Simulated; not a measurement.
# F12Pt2Tl2, PBE: a self-consistent calculation at fixed positions

Program: an electronic-structure code (development build), plane waves with its own PAW datasets. The cell is a known structure type with other elements put in, then strained and with its atoms displaced. It was generated, and needn't be a real material.

## Input

Lengths are in Å, energies in eV and positions fractional. Keys for the starting density, mixing and convergence are left out.

```yaml
crystal:
  lattice:
    - [2.470455, 4.471681, 0.000881]
    - [-5.147818, 0.001281, -0.00087]
    - [-2.320479, -1.307444, 9.874222]
  atoms:
    - { symbol: F, position: [0.367758, 0.953386, 0.137161] }
    - { symbol: F, position: [0.654072, 0.058296, 0.87374] }
    - { symbol: F, position: [0.026829, 0.490223, 0.367683] }
    - { symbol: F, position: [0.963025, 0.500646, 0.641397] }
    - { symbol: Pt, position: [0.510618, 0.512448, 0.498426] }
    - { symbol: F, position: [0.76449, 0.867824, 0.37142] }
    - { symbol: F, position: [0.244318, 0.126361, 0.632807] }
    - { symbol: Pt, position: [0.009546, 0.00636, 0.995727] }
    - { symbol: F, position: [0.418668, 0.162078, 0.371385] }
    - { symbol: F, position: [0.572347, 0.829811, 0.628166] }
    - { symbol: F, position: [0.986474, 0.279699, 0.137318] }
    - { symbol: F, position: [0.031228, 0.738487, 0.859898] }
    - { symbol: F, position: [0.662642, 0.564067, 0.140592] }
    - { symbol: F, position: [0.337084, 0.422657, 0.855065] }
    - { symbol: Tl, position: [0.697036, 0.220573, 0.249262] }
    - { symbol: Tl, position: [0.317424, 0.804293, 0.753183] }
kpoints:
  mp_grid: { grid: [4, 4, 2], shift: [0.0, 0.5, 0.0] }
magnetization:
  spin_polarized: false
scf:
  occupations: { method: fermi_dirac }
  lower_state_search: "off"
hamiltonian:
  pseudopotentials: { kind: paw }
  xc: pbe
basis:
  ecutwfc: 420
```

## Result

- Free energy: -57616.3675 eV per cell, -3601.0230 eV per atom (its zero depends on the PAW datasets)
- Energy extrapolated to zero smearing: -57616.2414 eV per cell
- Valence electrons: 146
- k-points at the start of the run: 16
- Spin: not polarised

Electrons near each atom are the smooth valence density's integral over a sphere (radii in Å: F 0.96, Pt 1.40, Tl 1.40). The spheres may overlap, only waves up to 11 Å⁻¹ are summed, and the values aren't ionic charges.

| Atom | Electrons |
|---|---|
| F 1 | 6.74 |
| F 2 | 6.74 |
| F 3 | 6.69 |
| F 4 | 6.65 |
| Pt 5 | 16.42 |
| F 6 | 6.70 |
| F 7 | 6.71 |
| Pt 8 | 16.40 |
| F 9 | 6.69 |
| F 10 | 6.70 |
| F 11 | 6.71 |
| F 12 | 6.75 |
| F 13 | 6.71 |
| F 14 | 6.67 |
| Tl 15 | 12.27 |
| Tl 16 | 12.21 |

Long-wave Fourier components of the smooth valence density, as its integral over the cell times exp(-iG·r), in electrons:

| h k l | d, Å | Re | Im |
|---|---|---|---|
| 0 0 1 | 9.875 | -0.86 | 0.52 |
| 0 0 2 | 4.937 | -0.18 | 1.40 |
| 0 1 0 | 4.462 | 5.87 | -0.74 |
| 1 0 0 | 4.434 | -6.58 | 0.28 |
| 1 -1 -1 | 4.348 | 3.11 | -0.55 |
| 0 1 1 | 4.299 | 3.81 | -0.37 |
| 1 -1 0 | 4.264 | 2.62 | -1.28 |
| 1 0 -1 | 4.259 | 2.22 | -1.81 |
| 0 1 -1 | 3.868 | 43.2 | -3.80 |
| 1 0 1 | 3.860 | 44.2 | -1.35 |
| 1 -1 -2 | 3.745 | 41.6 | 0.04 |
| 1 -1 1 | 3.590 | -4.69 | 0.34 |
| 0 1 2 | 3.569 | -2.59 | 2.25 |
| 1 0 -2 | 3.538 | 5.71 | -0.48 |

This state isn't known to be the ground state.
